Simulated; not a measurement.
# BaTiO3, PBE: a self-consistent calculation at fixed positions

Program: an electronic-structure code (development build), plane waves with its own PAW datasets. The cell matches entry 1507757 of the Crystallography Open Database, at 0.979 times its volume per atom.

## Input

Lengths are in Å, energies in eV and positions fractional. Keys for the starting density, mixing and convergence are left out.

```yaml
crystal:
  lattice:
    - [3.97936263, 0.0, 0.0]
    - [0.0, 3.97936263, 0.0]
    - [0.0, 0.0, 3.97936263]
  atoms:
    - { symbol: Ba, position: [0.5, 0.5, 0.5] }
    - { symbol: Ti, position: [0.0, 0.0, 0.0] }
    - { symbol: O, position: [0.5, 0.0, 0.0] }
    - { symbol: O, position: [0.0, 0.5, 0.0] }
    - { symbol: O, position: [0.0, 0.0, 0.5] }
kpoints:
  mp_grid: { grid: [5, 5, 5], shift: [0.5, 0.5, 0.5] }
magnetization:
  spin_polarized: false
scf:
  occupations: { method: fermi_dirac }
  lower_state_search: "off"
hamiltonian:
  pseudopotentials: { kind: paw }
  xc: pbe
basis:
  ecutwfc: 420
```

## Result

- Free energy: -10159.5387 eV per cell, -2031.9077 eV per atom (its zero depends on the PAW datasets)
- Energy extrapolated to zero smearing: -10159.5387 eV per cell
- Valence electrons: 40
- k-points at the start of the run: 10
- Spin: not polarised

Electrons near each atom are the smooth valence density's integral over a sphere (radii in Å: Ba 1.40, Ti 1.40, O 0.95). The spheres may overlap, only waves up to 11 Å⁻¹ are summed, and the values aren't ionic charges.

| Atom | Electrons |
|---|---|
| Ba 1 | 7.46 |
| Ti 2 | 11.78 |
| O 3 | 5.71 |
| O 4 | 5.71 |
| O 5 | 5.71 |

Long-wave Fourier components of the smooth valence density, as its integral over the cell times exp(-iG·r), in electrons:

| h k l | d, Å | Re | Im |
|---|---|---|---|
| 0 0 1 | 3.979 | 8.52 | 0.00 |
| 0 1 0 | 3.979 | 8.52 | 0.00 |
| 1 0 0 | 3.979 | 8.52 | 0.00 |
| 0 1 1 | 2.814 | 5.49 | 0.00 |
| 0 1 -1 | 2.814 | 5.49 | 0.00 |
| 1 0 1 | 2.814 | 5.49 | 0.00 |
| 1 0 -1 | 2.814 | 5.49 | 0.00 |
| 1 1 0 | 2.814 | 5.49 | 0.00 |
| 1 -1 0 | 2.814 | 5.49 | 0.00 |
| 1 1 1 | 2.297 | -6.98 | 0.00 |
| 1 1 -1 | 2.297 | -6.98 | 0.00 |
| 1 -1 1 | 2.297 | -6.98 | 0.00 |
| 1 -1 -1 | 2.297 | -6.98 | 0.00 |
| 0 0 2 | 1.990 | 14.7 | 0.00 |

This state isn't known to be the ground state.
